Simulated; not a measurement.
# Ag2Cl2Se4, PBEsol with spin-orbit coupling: a self-consistent calculation at fixed positions

Program: an electronic-structure code (development build), plane waves with its own PAW datasets. The cell is a known structure type with other elements put in, at an estimated volume. It was generated, and needn't be a real material.

## Input

Lengths are in Å, energies in eV and positions fractional. Keys for the starting density, mixing and convergence are left out.

```yaml
crystal:
  lattice:
    - [0.0, 5.644632, 0.0]
    - [5.644632, 0.0, 0.0]
    - [2.822316, 2.822316, -6.219529]
  atoms:
    - { symbol: Ag, position: [0.5, 0.5, 0.0] }
    - { symbol: Ag, position: [0.25, 0.75, 0.5] }
    - { symbol: Cl, position: [0.0, 0.0, 0.0] }
    - { symbol: Cl, position: [0.75, 0.25, 0.5] }
    - { symbol: Se, position: [0.29, 0.29, 0.42] }
    - { symbol: Se, position: [0.04, 0.54, 0.92] }
    - { symbol: Se, position: [0.46, 0.96, 0.08] }
    - { symbol: Se, position: [0.71, 0.71, 0.58] }
kpoints:
  mp_grid: { grid: [4, 4, 3], shift: [0.5, 0.5, 0.0] }
magnetization:
  noncollinear: true
  spin_orbit: true
scf:
  occupations: { method: fermi_dirac, width: 0.0158 }
hamiltonian:
  pseudopotentials: { kind: paw_fr }
  xc: pbesol
basis:
  ecutwfc: 420
```

## Result

- Free energy: -38866.5281 eV per cell, -4858.3160 eV per atom (its zero depends on the PAW datasets)
- Energy extrapolated to zero smearing: -38866.5244 eV per cell
- Valence electrons: 116
- k-points at the start of the run: 16
- Spin: spinor wavefunctions, with every site's spin moment under 0.01 μB

Electrons near each atom are the smooth valence density's integral over a sphere (radii in Å: Ag 1.40, Cl 1.28, Se 1.40). The spheres may overlap, only waves up to 11 Å⁻¹ are summed, and the values aren't ionic charges.

| Atom | Electrons |
|---|---|
| Ag 1 | 17.93 |
| Ag 2 | 17.93 |
| Cl 3 | 6.00 |
| Cl 4 | 6.00 |
| Se 5 | 14.66 |
| Se 6 | 14.66 |
| Se 7 | 14.66 |
| Se 8 | 14.66 |

Long-wave Fourier components of the smooth valence density, as its integral over the cell times exp(-iG·r), in electrons:

| h k l | d, Å | Re | Im |
|---|---|---|---|
| 0 1 0 | 5.140 | -17.5 | 17.5 |
| 0 1 1 | 5.140 | -17.5 | -17.5 |
| 1 0 0 | 5.140 | -17.5 | -17.5 |
| 1 0 1 | 5.140 | -17.5 | 17.5 |
| 1 1 0 | 3.359 | -5.41 | 0.00 |
| 1 -1 1 | 3.359 | -5.41 | 0.00 |
| 1 -1 -1 | 3.359 | -5.41 | 0.00 |
| 1 1 2 | 3.359 | -5.41 | 0.00 |
| 0 1 -1 | 3.342 | 6.16 | 6.16 |
| 1 0 -1 | 3.342 | 6.16 | -6.16 |
| 0 1 2 | 3.342 | 6.16 | -6.16 |
| 1 0 2 | 3.342 | 6.16 | 6.16 |
| 0 0 2 | 3.110 | 56.4 | 0.00 |
| 0 2 1 | 2.822 | 71.7 | 0.00 |

This state isn't known to be the ground state.
